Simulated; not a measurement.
# Ge4Ir4Lu4, a composed functional: a self-consistent calculation at fixed positions

Program: an electronic-structure code (development build), plane waves with its own PAW datasets. The cell is a known structure type with other elements put in, at an estimated volume. It was generated, and needn't be a real material.

## Input

Lengths are in Å, energies in eV and positions fractional. Keys for the starting density, mixing and convergence are left out.

```yaml
crystal:
  lattice:
    - [6.71102, 0.0, 0.0]
    - [0.0, 4.200365, 0.0]
    - [0.0, 0.0, 7.465213]
  atoms:
    - { symbol: Ge, position: [0.788, 0.25, 0.607] }
    - { symbol: Ge, position: [0.712, 0.75, 0.107] }
    - { symbol: Ge, position: [0.288, 0.25, 0.893] }
    - { symbol: Ge, position: [0.212, 0.75, 0.393] }
    - { symbol: Ir, position: [0.155, 0.25, 0.561] }
    - { symbol: Ir, position: [0.345, 0.75, 0.061] }
    - { symbol: Ir, position: [0.655, 0.25, 0.939] }
    - { symbol: Ir, position: [0.845, 0.75, 0.439] }
    - { symbol: Lu, position: [0.506, 0.25, 0.301] }
    - { symbol: Lu, position: [0.994, 0.75, 0.801] }
    - { symbol: Lu, position: [0.006, 0.25, 0.199] }
    - { symbol: Lu, position: [0.494, 0.75, 0.699] }
kpoints:
  mp_grid: { grid: [3, 4, 3], shift: [0.5, 0.0, 0.5] }
magnetization:
  spin_polarized: false
scf:
  occupations: { method: gaussian, width: 0.0568 }
  lower_state_search: "off"
hamiltonian:
  pseudopotentials: { kind: paw }
  xc: { exchange: { pbe: 0.77, b88: 0.23 }, correlation: pbe }
basis:
  ecutwfc: 420
```

## Result

- Free energy: -123939.0204 eV per cell, -10328.2517 eV per atom (its zero depends on the PAW datasets)
- Energy extrapolated to zero smearing: -123939.0167 eV per cell
- Valence electrons: 224
- k-points at the start of the run: 12
- Spin: not polarised

Electrons near each atom are the smooth valence density's integral over a sphere (radii in Å: Ge 1.40, Ir 1.40, Lu 1.40). The spheres may overlap, only waves up to 11 Å⁻¹ are summed, and the values aren't ionic charges.

| Atom | Electrons |
|---|---|
| Ge 1 | 13.44 |
| Ge 2 | 13.44 |
| Ge 3 | 13.44 |
| Ge 4 | 13.44 |
| Ir 5 | 16.23 |
| Ir 6 | 16.23 |
| Ir 7 | 16.23 |
| Ir 8 | 16.23 |
| Lu 9 | 22.98 |
| Lu 10 | 22.98 |
| Lu 11 | 22.98 |
| Lu 12 | 22.98 |

Long-wave Fourier components of the smooth valence density, as its integral over the cell times exp(-iG·r), in electrons:

| h k l | d, Å | Re | Im |
|---|---|---|---|
| 1 0 1 | 4.991 | -11.0 | 0.00 |
| 1 0 -1 | 4.991 | -11.0 | 0.00 |
| 0 0 2 | 3.733 | -17.6 | 0.00 |
| 0 1 1 | 3.661 | -28.0 | 0.00 |
| 0 1 -1 | 3.661 | 28.0 | 0.00 |
| 2 0 0 | 3.356 | 20.0 | 0.00 |
| 1 0 2 | 3.262 | 12.1 | 0.00 |
| 1 0 -2 | 3.262 | -12.1 | 0.00 |
| 1 1 1 | 3.214 | 1.34 | 0.00 |
| 1 1 -1 | 3.214 | 1.34 | 0.00 |
| 1 -1 1 | 3.214 | -1.34 | 0.00 |
| 1 -1 -1 | 3.214 | -1.34 | 0.00 |
| 2 0 1 | 3.061 | -2.06 | 0.00 |
| 2 0 -1 | 3.061 | 2.06 | 0.00 |

This state isn't known to be the ground state.
